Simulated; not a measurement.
# Si2Cl4, PBE: a self-consistent calculation at fixed positions

Program: an electronic-structure code (development build), plane waves with its own PAW datasets. The cell is disordered. It was generated, and needn't be a real material.

## Input

Lengths are in Å, energies in eV and positions fractional. Keys for the starting density, mixing and convergence are left out.

```yaml
crystal:
  lattice:
    - [5.825053, 0.227179, -0.028842]
    - [0.366563, 4.882248, 0.652717]
    - [-0.681442, -0.351289, 5.422978]
  atoms:
    - { symbol: Si, position: [0.31918, 0.728596, 0.920648] }
    - { symbol: Si, position: [0.078335, 0.816111, 0.372887] }
    - { symbol: Cl, position: [0.863378, 0.490677, 0.00215] }
    - { symbol: Cl, position: [0.472415, 0.226241, 0.268012] }
    - { symbol: Cl, position: [0.160651, 0.275346, 0.652437] }
    - { symbol: Cl, position: [0.691055, 0.036151, 0.771906] }
kpoints:
  mp_grid: { grid: [3, 4, 4], shift: [0.5, 0.5, 0.5] }
magnetization:
  spin_polarized: false
scf:
  occupations: { method: fermi_dirac }
  lower_state_search: "off"
hamiltonian:
  pseudopotentials: { kind: paw }
  xc: pbe
basis:
  ecutwfc: 420
```

## Result

- Free energy: -5587.0331 eV per cell, -931.1722 eV per atom (its zero depends on the PAW datasets)
- Energy extrapolated to zero smearing: -5586.9572 eV per cell
- Valence electrons: 36
- k-points at the start of the run: 24
- Spin: not polarised

Electrons near each atom are the smooth valence density's integral over a sphere (radii in Å: Si 1.40, Cl 1.28). The spheres may overlap, only waves up to 11 Å⁻¹ are summed, and the values aren't ionic charges.

| Atom | Electrons |
|---|---|
| Si 1 | 2.42 |
| Si 2 | 2.40 |
| Cl 3 | 6.04 |
| Cl 4 | 6.04 |
| Cl 5 | 6.09 |
| Cl 6 | 6.04 |

Long-wave Fourier components of the smooth valence density, as its integral over the cell times exp(-iG·r), in electrons:

| h k l | d, Å | Re | Im |
|---|---|---|---|
| 1 0 0 | 5.736 | 0.20 | 0.41 |
| 0 0 1 | 5.414 | 3.03 | 3.96 |
| 0 1 0 | 4.895 | 0.41 | -8.13 |
| 1 0 -1 | 4.244 | 2.11 | 2.32 |
| 1 1 0 | 3.968 | -6.60 | 4.11 |
| 0 1 1 | 3.773 | -3.72 | 5.78 |
| 1 0 1 | 3.689 | -1.20 | 8.93 |
| 1 -1 0 | 3.519 | -3.31 | -1.64 |
| 0 1 -1 | 3.504 | -4.17 | 0.25 |
| 1 1 -1 | 3.257 | -1.62 | -0.43 |
| 1 -1 -1 | 3.158 | 4.59 | -1.93 |
| 1 1 1 | 3.146 | 1.56 | -4.83 |
| 2 0 0 | 2.868 | -1.38 | -0.92 |
| 1 -1 1 | 2.780 | -12.2 | -1.95 |

This state isn't known to be the ground state.
